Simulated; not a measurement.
# Ta2O5, a composed functional: a self-consistent calculation at fixed positions

Program: an electronic-structure code (development build), plane waves with its own PAW datasets. The cell is strained, with displaced atoms. It was generated, and needn't be a real material.

## Input

Lengths are in Å, energies in eV and positions fractional. Keys for the starting density, mixing and convergence are left out.

```yaml
crystal:
  lattice:
    - [2.65622423, 2.42041012, 0.01545504]
    - [2.58100112, -2.33676522, 0.00276229]
    - [1.81304091, 0.01424644, -5.66766977]
  atoms:
    - { symbol: Ta, position: [0.23559948, 0.22787248, 0.73488629] }
    - { symbol: Ta, position: [0.78353567, 0.77570623, 0.27688346] }
    - { symbol: O, position: [0.35700805, 0.02660079, 0.06884191] }
    - { symbol: O, position: [0.98485369, 0.64806769, 0.93494862] }
    - { symbol: O, position: [0.77667316, 0.41414283, 0.67898064] }
    - { symbol: O, position: [0.575666, 0.23163242, 0.31306016] }
    - { symbol: O, position: [0.20411958, 0.79325948, 0.50224259] }
kpoints:
  mp_grid: { grid: [5, 5, 3], shift: [0.0, 0.5, 0.5] }
magnetization:
  spin_polarized: false
scf:
  occupations: { method: fermi_dirac, width: 0.0684 }
  lower_state_search: "off"
hamiltonian:
  pseudopotentials: { kind: paw }
  xc: { exchange: r2scan, correlation: pbesol }
basis:
  ecutwfc: 500
```

## Result

- Free energy: -22765.0122 eV per cell, -3252.1446 eV per atom (its zero depends on the PAW datasets)
- Energy extrapolated to zero smearing: -22765.0122 eV per cell
- Valence electrons: 56
- k-points at the start of the run: 38
- Spin: not polarised

Electrons near each atom are the smooth valence density's integral over a sphere (radii in Å: Ta 1.40, O 0.95). The spheres may overlap, only waves up to 11 Å⁻¹ are summed, and the values aren't ionic charges.

| Atom | Electrons |
|---|---|
| Ta 1 | 11.66 |
| Ta 2 | 11.74 |
| O 3 | 5.77 |
| O 4 | 5.78 |
| O 5 | 5.97 |
| O 6 | 6.02 |
| O 7 | 5.84 |

Long-wave Fourier components of the smooth valence density, as its integral over the cell times exp(-iG·r), in electrons:

| h k l | d, Å | Re | Im |
|---|---|---|---|
| 0 0 1 | 5.674 | -2.49 | -0.05 |
| 1 0 0 | 3.499 | 1.89 | -1.14 |
| 0 1 0 | 3.390 | 1.72 | 0.44 |
| 1 0 1 | 3.300 | 11.1 | 5.19 |
| 0 1 1 | 3.220 | 11.0 | -6.77 |
| 0 0 2 | 2.837 | -7.07 | 0.31 |
| 1 0 -1 | 2.736 | -6.62 | -7.94 |
| 0 1 -1 | 2.675 | -5.95 | 7.16 |
| 1 1 1 | 2.590 | -1.59 | 0.17 |
| 1 1 0 | 2.496 | -8.34 | 1.07 |
| 1 0 2 | 2.468 | -0.91 | -7.17 |
| 0 1 2 | 2.440 | -1.83 | 8.22 |
| 1 -1 0 | 2.378 | -2.09 | -15.0 |
| 1 1 2 | 2.238 | -2.97 | -0.97 |

This state isn't known to be the ground state.
